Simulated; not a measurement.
# Si4Ni2Ho2, r2SCAN: a self-consistent calculation at fixed positions

Program: an electronic-structure code (development build), plane waves with its own PAW datasets. The cell is a known structure type with other elements put in, at an estimated volume. It was generated, and needn't be a real material.

## Input

Lengths are in Å, energies in eV and positions fractional. Keys for the starting density, mixing and convergence are left out.

```yaml
crystal:
  lattice:
    - [4.06836072, 0.0, 0.0]
    - [2.03418036, -4.81310163, 0.0]
    - [0.0, 0.0, -6.51723844]
  atoms:
    - { symbol: Si, position: [0.364, 0.272, 0.05] }
    - { symbol: Si, position: [0.636, 0.728, 0.55] }
    - { symbol: Si, position: [0.636, 0.728, 0.95] }
    - { symbol: Si, position: [0.364, 0.272, 0.45] }
    - { symbol: Ni, position: [0.204, 0.592, 0.75], spin: 2.0 }
    - { symbol: Ni, position: [0.796, 0.408, 0.25], spin: 2.0 }
    - { symbol: Ho, position: [0.915, 0.17, 0.75], spin: 4.0 }
    - { symbol: Ho, position: [0.085, 0.83, 0.25], spin: 4.0 }
kpoints:
  mp_grid: { grid: [5, 4, 3], shift: [0.5, 0.0, 0.5] }
magnetization:
  spin_polarized: true
scf:
  occupations: { method: fermi_dirac }
hamiltonian:
  pseudopotentials: { kind: paw }
  xc: r2scan
basis:
  ecutwfc: 500
```

## Result

- Free energy: -36915.6058 eV per cell, -4614.4507 eV per atom (its zero depends on the PAW datasets)
- Energy extrapolated to zero smearing: -36915.5210 eV per cell
- Valence electrons: 94
- k-points at the start of the run: 31 (the crystal's symmetry wasn't imposed)
- Spin: collinear
- Total spin moment of the cell: about 7.9 μB

Electrons near each atom are the smooth valence density's integral over a sphere (radii in Å: Si 1.40, Ni 1.38, Ho 1.40). The spheres may overlap, only waves up to 11 Å⁻¹ are summed, and the values aren't ionic charges. The spin moments are the program's own, from other spheres that don't overlap.

| Atom | Electrons | Spin moment, μB |
|---|---|---|
| Si 1 | 3.45 | -0.01 |
| Si 2 | 3.45 | -0.01 |
| Si 3 | 3.45 | -0.01 |
| Si 4 | 3.45 | -0.01 |
| Ni 5 | 17.97 | 0.04 |
| Ni 6 | 17.97 | 0.04 |
| Ho 7 | 18.98 | 3.88 |
| Ho 8 | 18.98 | 3.88 |

Long-wave Fourier components of the smooth valence density, as its integral over the cell times exp(-iG·r), in electrons:

| h k l | d, Å | Re | Im |
|---|---|---|---|
| 0 1 0 | 4.813 | -11.6 | 0.00 |
| 0 1 1 | 3.872 | 8.68 | 0.00 |
| 0 1 -1 | 3.872 | -8.68 | 0.00 |
| 1 0 0 | 3.747 | 30.4 | 0.00 |
| 1 1 0 | 3.747 | 30.4 | 0.00 |
| 0 0 2 | 3.259 | -52.4 | 0.00 |
| 1 0 1 | 3.249 | 11.6 | 0.00 |
| 1 0 -1 | 3.249 | -11.6 | 0.00 |
| 1 1 1 | 3.249 | -11.6 | 0.00 |
| 1 1 -1 | 3.249 | 11.6 | 0.00 |
| 0 1 2 | 2.698 | 9.46 | 0.00 |
| 0 1 -2 | 2.698 | 9.46 | 0.00 |
| 1 2 0 | 2.519 | -17.8 | 0.00 |
| 1 -1 0 | 2.519 | -17.8 | 0.00 |

This state isn't known to be the ground state. An open f shell has many self-consistent states, and a run often ends in a higher one.
